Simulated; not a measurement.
# Ga2Br4Tl2, r2SCAN: a self-consistent calculation at fixed positions

Program: an electronic-structure code (development build), plane waves with its own PAW datasets. The cell is a known structure type with other elements put in, at an estimated volume. It was generated, and needn't be a real material.

## Input

Lengths are in Å, energies in eV and positions fractional. Keys for the starting density, mixing and convergence are left out.

```yaml
crystal:
  lattice:
    - [0.0, 0.0, 6.800548]
    - [4.174932, -4.174932, 3.400274]
    - [4.174932, 4.174932, -3.400274]
  atoms:
    - { symbol: Ga, position: [0.75, 0.5, 0.5] }
    - { symbol: Ga, position: [0.25, 0.5, 0.5] }
    - { symbol: Br, position: [0.67, 0.5, 0.84] }
    - { symbol: Br, position: [0.17, 0.16, 0.5] }
    - { symbol: Br, position: [0.33, 0.5, 0.16] }
    - { symbol: Br, position: [0.83, 0.84, 0.5] }
    - { symbol: Tl, position: [0.25, 0.0, 0.0] }
    - { symbol: Tl, position: [0.75, 0.0, 0.0] }
kpoints:
  mp_grid: { grid: [4, 3, 3], shift: [0.5, 0.5, 0.5] }
magnetization:
  spin_polarized: false
scf:
  occupations: { method: fermi_dirac }
  lower_state_search: "off"
hamiltonian:
  pseudopotentials: { kind: paw }
  xc: r2scan
basis:
  ecutwfc: 500
```

## Result

- Free energy: -41672.6150 eV per cell, -5209.0769 eV per atom (its zero depends on the PAW datasets)
- Energy extrapolated to zero smearing: -41672.5742 eV per cell
- Valence electrons: 80
- k-points at the start of the run: 12
- Spin: not polarised

Electrons near each atom are the smooth valence density's integral over a sphere (radii in Å: Ga 1.40, Br 1.40, Tl 1.40). The spheres may overlap, only waves up to 11 Å⁻¹ are summed, and the values aren't ionic charges.

| Atom | Electrons |
|---|---|
| Ga 1 | 11.84 |
| Ga 2 | 11.84 |
| Br 3 | 6.13 |
| Br 4 | 6.13 |
| Br 5 | 6.13 |
| Br 6 | 6.13 |
| Tl 7 | 11.14 |
| Tl 8 | 11.14 |

Long-wave Fourier components of the smooth valence density, as its integral over the cell times exp(-iG·r), in electrons:

| h k l | d, Å | Re | Im |
|---|---|---|---|
| 0 0 1 | 5.904 | -6.92 | 0.00 |
| 0 1 0 | 5.904 | -6.92 | 0.00 |
| 0 1 1 | 4.175 | 29.4 | 0.00 |
| 0 1 -1 | 4.175 | 29.4 | 0.00 |
| 2 1 -1 | 3.400 | -20.7 | 0.00 |
| 1 0 1 | 3.273 | -9.88 | 0.00 |
| 1 0 -2 | 3.273 | 9.88 | 0.00 |
| 1 1 1 | 3.273 | 9.88 | 0.00 |
| 1 1 -2 | 3.273 | -9.88 | 0.00 |
| 1 2 0 | 3.273 | -9.88 | 0.00 |
| 1 2 -1 | 3.273 | 9.88 | 0.00 |
| 1 -1 0 | 3.273 | 9.88 | 0.00 |
| 1 -1 -1 | 3.273 | -9.88 | 0.00 |
| 0 0 2 | 2.952 | 34.9 | 0.00 |

This state isn't known to be the ground state.
